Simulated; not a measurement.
# Cu4Sb4S8, a composed functional: a self-consistent calculation at fixed positions

Program: an electronic-structure code (development build), plane waves with its own PAW datasets. The cell is strained, with displaced atoms. It was generated, and needn't be a real material.

## Input

Lengths are in Å, energies in eV and positions fractional. Keys for the starting density, mixing and convergence are left out.

```yaml
crystal:
  lattice:
    - [5.893005, 0.059251, -0.078534]
    - [0.037372, 3.757006, 0.032858]
    - [-0.189157, 0.125476, 14.390906]
  atoms:
    - { symbol: Cu, position: [0.770208, 0.713009, 0.156411] }
    - { symbol: Cu, position: [0.709678, 0.275957, 0.668568] }
    - { symbol: Cu, position: [0.233734, 0.762791, 0.333089] }
    - { symbol: Cu, position: [0.260959, 0.285338, 0.823842] }
    - { symbol: Sb, position: [0.235254, 0.209156, 0.044764] }
    - { symbol: Sb, position: [0.284242, 0.720481, 0.568718] }
    - { symbol: Sb, position: [0.714108, 0.22462, 0.432913] }
    - { symbol: Sb, position: [0.747546, 0.717966, 0.96575] }
    - { symbol: S, position: [0.644445, 0.242825, 0.108794] }
    - { symbol: S, position: [0.868456, 0.735786, 0.580319] }
    - { symbol: S, position: [0.122755, 0.329098, 0.409995] }
    - { symbol: S, position: [0.357256, 0.762329, 0.908973] }
    - { symbol: S, position: [0.167911, 0.750551, 0.177726] }
    - { symbol: S, position: [0.377492, 0.296966, 0.661766] }
    - { symbol: S, position: [0.664384, 0.677118, 0.328159] }
    - { symbol: S, position: [0.853079, 0.200102, 0.827882] }
kpoints:
  mp_grid: { grid: [3, 5, 2], shift: [0.0, 0.5, 0.5] }
magnetization:
  spin_polarized: false
scf:
  occupations: { method: methfessel_paxton, width: 0.1003 }
  lower_state_search: "off"
hamiltonian:
  pseudopotentials: { kind: paw }
  xc: { exchange: { b88: 0.11, pbe: 0.89 }, correlation: lyp }
basis:
  ecutwfc: 420
```

## Result

- Free energy: -59664.5122 eV per cell, -3729.0320 eV per atom (its zero depends on the PAW datasets)
- Energy extrapolated to zero smearing: -59664.5122 eV per cell
- Valence electrons: 184
- k-points at the start of the run: 15
- Spin: not polarised

Electrons near each atom are the smooth valence density's integral over a sphere (radii in Å: Cu 1.40, Sb 1.40, S 1.32). The spheres may overlap, only waves up to 11 Å⁻¹ are summed, and the values aren't ionic charges.

| Atom | Electrons |
|---|---|
| Cu 1 | 19.03 |
| Cu 2 | 18.94 |
| Cu 3 | 18.79 |
| Cu 4 | 18.58 |
| Sb 5 | 13.00 |
| Sb 6 | 13.36 |
| Sb 7 | 13.19 |
| Sb 8 | 13.01 |
| S 9 | 5.65 |
| S 10 | 5.42 |
| S 11 | 5.57 |
| S 12 | 5.50 |
| S 13 | 5.37 |
| S 14 | 6.02 |
| S 15 | 5.53 |
| S 16 | 5.27 |

Long-wave Fourier components of the smooth valence density, as the integral over the cell of the density times exp(-iG·r), in electrons:

| h k l | d, Å | Re | Im |
|---|---|---|---|
| 0 0 1 | 14.385 | 0.81 | -0.64 |
| 0 0 2 | 7.193 | 1.58 | -3.87 |
| 1 0 0 | 5.891 | -5.88 | 0.13 |
| 1 0 -1 | 5.503 | -1.48 | 10.6 |
| 1 0 1 | 5.401 | 6.89 | -7.10 |
| 0 0 3 | 4.795 | 8.55 | -6.63 |
| 1 0 -2 | 4.618 | -29.7 | 0.47 |
| 1 0 2 | 4.499 | 29.1 | 7.18 |
| 1 0 -3 | 3.768 | -15.4 | 1.70 |
| 0 1 0 | 3.756 | -11.3 | 0.59 |
| 1 0 3 | 3.671 | -0.72 | -1.15 |
| 0 1 1 | 3.650 | 46.2 | -2.00 |
| 0 1 -1 | 3.618 | -43.1 | 5.50 |
| 0 0 4 | 3.596 | -36.6 | -4.57 |

This state isn't known to be the ground state.
